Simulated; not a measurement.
# Pt4Hg2Se5Bi, a composed functional: a self-consistent calculation at fixed positions

Program: an electronic-structure code (development build), plane waves with its own PAW datasets. The cell is a crystal's, with a point defect. It was generated, and needn't be a real material.

## Input

Lengths are in Å, energies in eV and positions fractional. Keys for the starting density, mixing and convergence are left out.

```yaml
crystal:
  lattice:
    - [7.388266, -0.066824, -0.035503]
    - [-0.066824, 7.221706, 0.084156]
    - [-0.025587, 0.060652, 5.182784]
  atoms:
    - { symbol: Pt, position: [0.005804, 0.97451, 0.995916] }
    - { symbol: Pt, position: [0.470139, 0.981316, 0.977495] }
    - { symbol: Pt, position: [0.977368, 0.505438, 0.043197] }
    - { symbol: Pt, position: [0.484947, 0.492402, 0.013882] }
    - { symbol: Hg, position: [0.3576, 0.668874, 0.381752] }
    - { symbol: Hg, position: [0.680942, 0.360707, 0.726704] }
    - { symbol: Se, position: [0.831489, 0.166047, 0.264397] }
    - { symbol: Se, position: [0.809115, 0.658553, 0.259034] }
    - { symbol: Se, position: [0.356776, 0.187002, 0.24202] }
    - { symbol: Se, position: [0.160245, 0.807721, 0.752929] }
    - { symbol: Se, position: [0.642241, 0.816739, 0.723063] }
    - { symbol: Bi, position: [0.197177, 0.326304, 0.816476] }
kpoints:
  mp_grid: { grid: [3, 3, 4], shift: [0.5, 0.5, 0.5] }
magnetization:
  spin_polarized: false
scf:
  occupations: { method: fermi_dirac }
  lower_state_search: "off"
hamiltonian:
  pseudopotentials: { kind: paw }
  xc:
    exchange: { pbe: { weight: 1.0, kappa: 0.571, mu: 0.211 } }
    correlation: pbesol
basis:
  ecutwfc: 420
```

## Result

- Free energy: -117387.2064 eV per cell, -9782.2672 eV per atom (its zero depends on the PAW datasets)
- Energy extrapolated to zero smearing: -117387.0684 eV per cell
- Valence electrons: 207
- k-points at the start of the run: 18
- Spin: not polarised

Electrons near each atom are the smooth valence density's integral over a sphere (radii in Å: Pt 1.40, Hg 1.40, Se 1.40, Bi 1.40). The spheres may overlap, only waves up to 11 Å⁻¹ are summed, and the values aren't ionic charges.

| Atom | Electrons |
|---|---|
| Pt 1 | 17.21 |
| Pt 2 | 17.21 |
| Pt 3 | 17.45 |
| Pt 4 | 17.20 |
| Hg 5 | 18.63 |
| Hg 6 | 18.73 |
| Se 7 | 14.89 |
| Se 8 | 15.49 |
| Se 9 | 15.23 |
| Se 10 | 15.34 |
| Se 11 | 15.10 |
| Bi 12 | 13.01 |

Long-wave Fourier components of the smooth valence density, as its integral over the cell times exp(-iG·r), in electrons:

| h k l | d, Å | Re | Im |
|---|---|---|---|
| 1 0 0 | 7.387 | -12.6 | 1.17 |
| 0 1 0 | 7.219 | -10.5 | 7.86 |
| 1 -1 0 | 5.211 | 0.32 | -7.13 |
| 0 0 1 | 5.182 | 45.8 | -0.81 |
| 1 1 0 | 5.117 | 8.96 | -7.09 |
| 1 0 -1 | 4.261 | 7.83 | 1.10 |
| 0 1 1 | 4.257 | -2.14 | -7.03 |
| 1 0 1 | 4.223 | 11.3 | -8.59 |
| 0 1 -1 | 4.164 | 11.0 | -13.7 |
| 1 -1 -1 | 3.718 | 2.93 | -8.82 |
| 2 0 0 | 3.693 | 3.62 | 14.6 |
| 1 1 1 | 3.659 | -11.3 | 10.2 |
| 1 -1 1 | 3.632 | 11.6 | -17.1 |
| 1 1 -1 | 3.623 | -16.7 | -6.24 |

This state isn't known to be the ground state.
